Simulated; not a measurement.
# Sc4Au4Si4, r2SCAN: a self-consistent calculation at fixed positions

Program: an electronic-structure code (development build), plane waves with its own PAW datasets. The cell is a slab in vacuum. It was generated, and needn't be a real material.

## Input

Lengths are in Å, energies in eV and positions fractional. Keys for the starting density, mixing and convergence are left out.

```yaml
crystal:
  lattice:
    - [4.088664, 0.0, 0.0]
    - [-2.079241, 3.684844, 0.0]
    - [0.0, 0.0, 26.144217]
  atoms:
    - { symbol: Sc, position: [0.974986, 0.984165, 0.166401] }
    - { symbol: Sc, position: [0.965377, 0.959167, 0.438667] }
    - { symbol: Au, position: [0.653424, 0.310436, 0.08526] }
    - { symbol: Au, position: [0.638085, 0.298319, 0.361599] }
    - { symbol: Au, position: [0.629364, 0.30913, 0.238423] }
    - { symbol: Au, position: [0.608729, 0.287861, 0.515199] }
    - { symbol: Sc, position: [0.986418, 0.993228, 0.031681] }
    - { symbol: Sc, position: [0.983203, 0.976459, 0.300523] }
    - { symbol: Si, position: [0.343502, 0.670336, 0.1103] }
    - { symbol: Si, position: [0.316251, 0.641405, 0.385381] }
    - { symbol: Si, position: [0.314508, 0.641494, 0.219113] }
    - { symbol: Si, position: [0.301148, 0.63998, 0.492217] }
kpoints:
  mp_grid: { grid: [5, 5, 1], shift: [0.5, 0.0, 0.0] }
magnetization:
  spin_polarized: false
scf:
  occupations: { method: fermi_dirac }
  lower_state_search: "off"
hamiltonian:
  pseudopotentials: { kind: paw }
  xc: r2scan
basis:
  ecutwfc: 500
```

## Result

- Free energy: -63778.8694 eV per cell, -5314.9058 eV per atom (its zero depends on the PAW datasets)
- Energy extrapolated to zero smearing: -63778.7955 eV per cell
- Valence electrons: 136
- k-points at the start of the run: 13
- Spin: not polarised

Electrons near each atom are the smooth valence density's integral over a sphere (radii in Å: Sc 1.40, Au 1.40, Si 1.40). The spheres may overlap, only waves up to 11 Å⁻¹ are summed, and the values aren't ionic charges.

| Atom | Electrons |
|---|---|
| Sc 1 | 9.58 |
| Sc 2 | 9.57 |
| Au 3 | 18.17 |
| Au 4 | 18.15 |
| Au 5 | 18.20 |
| Au 6 | 17.95 |
| Sc 7 | 9.36 |
| Sc 8 | 9.42 |
| Si 9 | 3.56 |
| Si 10 | 3.58 |
| Si 11 | 3.65 |
| Si 12 | 3.52 |

Long-wave Fourier components of the smooth valence density, as its integral over the cell times exp(-iG·r), in electrons:

| h k l | d, Å | Re | Im |
|---|---|---|---|
| 0 0 1 | 26.144 | -13.8 | -76.3 |
| 0 0 2 | 13.072 | 10.6 | -4.91 |
| 0 0 3 | 8.715 | -9.04 | -17.1 |
| 0 0 4 | 6.536 | 11.0 | -17.2 |
| 0 0 5 | 5.229 | -14.4 | -7.90 |
| 0 0 6 | 4.357 | -1.24 | -21.9 |
| 0 0 7 | 3.735 | -28.6 | 12.7 |
| 0 1 0 | 3.685 | 7.44 | -42.3 |
| 0 1 1 | 3.649 | -18.3 | 2.73 |
| 0 1 -1 | 3.649 | 26.1 | 11.9 |
| 1 -1 0 | 3.590 | -0.59 | -41.1 |
| 1 0 0 | 3.561 | -10.4 | 37.7 |
| 1 -1 1 | 3.556 | -16.1 | 7.58 |
| 1 -1 -1 | 3.556 | 27.7 | 9.49 |

This state isn't known to be the ground state.
